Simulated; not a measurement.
# Ga2Se4Tl2, PBEsol: a self-consistent calculation at fixed positions

Program: an electronic-structure code (development build), plane waves with its own PAW datasets. The cell is a known structure type with other elements put in, at an estimated volume, with no exact symmetry. It was generated, and needn't be a real material.

## Input

Lengths are in Å, energies in eV and positions fractional. Keys for the starting density, mixing and convergence are left out.

```yaml
crystal:
  lattice:
    - [0.10246311, -0.03903309, 6.61808511]
    - [4.20072606, -4.07715208, 3.39590783]
    - [3.97016543, 3.94905456, -3.2701024]
  atoms:
    - { symbol: Ga, position: [0.762552, 0.494124, 0.507892] }
    - { symbol: Ga, position: [0.25624, 0.498831, 0.501479] }
    - { symbol: Se, position: [0.680623, 0.49561, 0.845233] }
    - { symbol: Se, position: [0.172378, 0.155193, 0.502586] }
    - { symbol: Se, position: [0.319119, 0.507314, 0.157711] }
    - { symbol: Se, position: [0.828951, 0.835845, 0.499958] }
    - { symbol: Tl, position: [0.238654, 0.009553, 0.992631] }
    - { symbol: Tl, position: [0.75856, 0.995787, 0.998159] }
kpoints:
  mp_grid: { grid: [4, 3, 3], shift: [0.5, 0.5, 0.5] }
magnetization:
  spin_polarized: false
scf:
  occupations: { method: gaussian, width: 0.0179 }
  lower_state_search: "off"
hamiltonian:
  pseudopotentials: { kind: paw }
  xc: pbesol
basis:
  ecutwfc: 420
```

## Result

- Free energy: -51778.3733 eV per cell, -6472.2967 eV per atom (its zero depends on the PAW datasets)
- Energy extrapolated to zero smearing: -51778.3733 eV per cell
- Valence electrons: 116
- k-points at the start of the run: 18
- Spin: not polarised

Electrons near each atom are the smooth valence density's integral over a sphere (radii in Å: Ga 1.40, Se 1.40, Tl 1.40). The spheres may overlap, only waves up to 11 Å⁻¹ are summed, and the values aren't ionic charges.

| Atom | Electrons |
|---|---|
| Ga 1 | 11.90 |
| Ga 2 | 11.88 |
| Se 3 | 14.94 |
| Se 4 | 14.92 |
| Se 5 | 14.92 |
| Se 6 | 14.93 |
| Tl 7 | 11.13 |
| Tl 8 | 11.12 |

Long-wave Fourier components of the smooth valence density, as its integral over the cell times exp(-iG·r), in electrons:

| h k l | d, Å | Re | Im |
|---|---|---|---|
| 0 1 0 | 5.800 | -14.8 | -0.17 |
| 0 0 1 | 5.621 | -14.3 | 1.35 |
| 1 1 0 | 5.219 | -0.68 | -0.43 |
| 1 1 -1 | 5.122 | -0.47 | 0.42 |
| 1 0 0 | 5.066 | 3.10 | -0.08 |
| 1 0 -1 | 5.065 | 2.03 | 0.07 |
| 0 1 1 | 4.082 | 11.7 | 0.04 |
| 0 1 -1 | 3.992 | 9.49 | -0.26 |
| 2 1 -1 | 3.308 | 12.3 | 2.37 |
| 1 2 0 | 3.263 | -34.6 | -0.98 |
| 1 2 -1 | 3.216 | 33.0 | 1.32 |
| 1 1 1 | 3.184 | 34.7 | -0.23 |
| 1 -1 -1 | 3.173 | -33.4 | 0.28 |
| 1 -1 0 | 3.152 | 32.0 | -0.55 |

This state isn't known to be the ground state.
